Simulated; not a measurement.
# PtMg, PBEsol: a self-consistent calculation at fixed positions

Program: an electronic-structure code (development build), plane waves with its own PAW datasets. The cell is a known structure type with other elements put in, then strained and with its atoms displaced. It was generated, and needn't be a real material.

## Input

Lengths are in Å, energies in eV and positions fractional. Keys for the starting density, mixing and convergence are left out.

```yaml
crystal:
  lattice:
    - [3.171192, 0.0476, -0.019084]
    - [0.0476, 3.204476, -0.112564]
    - [-0.019084, -0.112564, 3.244641]
  atoms:
    - { symbol: Pt, position: [0.513581, 0.530649, 0.490948] }
    - { symbol: Mg, position: [0.997898, 0.998117, 0.010926] }
kpoints:
  mp_grid: { grid: [6, 6, 6], shift: [0.5, 0.0, 0.5] }
magnetization:
  spin_polarized: false
scf:
  occupations: { method: fermi_dirac }
  lower_state_search: "off"
hamiltonian:
  pseudopotentials: { kind: paw }
  xc: pbesol
basis:
  ecutwfc: 420
```

## Result

- Free energy: -14297.3406 eV per cell, -7148.6703 eV per atom (its zero depends on the PAW datasets)
- Energy extrapolated to zero smearing: -14297.3278 eV per cell
- Valence electrons: 28
- k-points at the start of the run: 108
- Spin: not polarised

Electrons near each atom are the smooth valence density's integral over a sphere (radii in Å: Pt 1.40, Mg 1.40). The spheres may overlap, only waves up to 11 Å⁻¹ are summed, and the values aren't ionic charges.

| Atom | Electrons |
|---|---|
| Pt 1 | 16.94 |
| Mg 2 | 9.25 |

Long-wave Fourier components of the smooth valence density, as its integral over the cell times exp(-iG·r), in electrons:

| h k l | d, Å | Re | Im |
|---|---|---|---|
| 0 0 1 | 3.239 | -4.28 | -1.18 |
| 0 1 0 | 3.198 | -3.97 | 2.31 |
| 1 0 0 | 3.170 | -4.09 | 1.08 |
| 0 1 -1 | 2.359 | 14.2 | -1.52 |
| 1 1 0 | 2.285 | 13.7 | -2.00 |
| 1 0 -1 | 2.277 | 13.9 | -0.60 |
| 1 0 1 | 2.254 | 13.8 | -0.56 |
| 1 -1 0 | 2.219 | 13.6 | 0.81 |
| 0 1 1 | 2.200 | 13.4 | -1.35 |
| 1 1 -1 | 1.919 | 0.01 | 2.47 |
| 1 -1 1 | 1.867 | -0.03 | -1.28 |
| 1 1 1 | 1.819 | 0.22 | 0.92 |
| 1 -1 -1 | 1.796 | 0.18 | 0.11 |
| 0 0 2 | 1.619 | 8.94 | -0.21 |

This state isn't known to be the ground state.
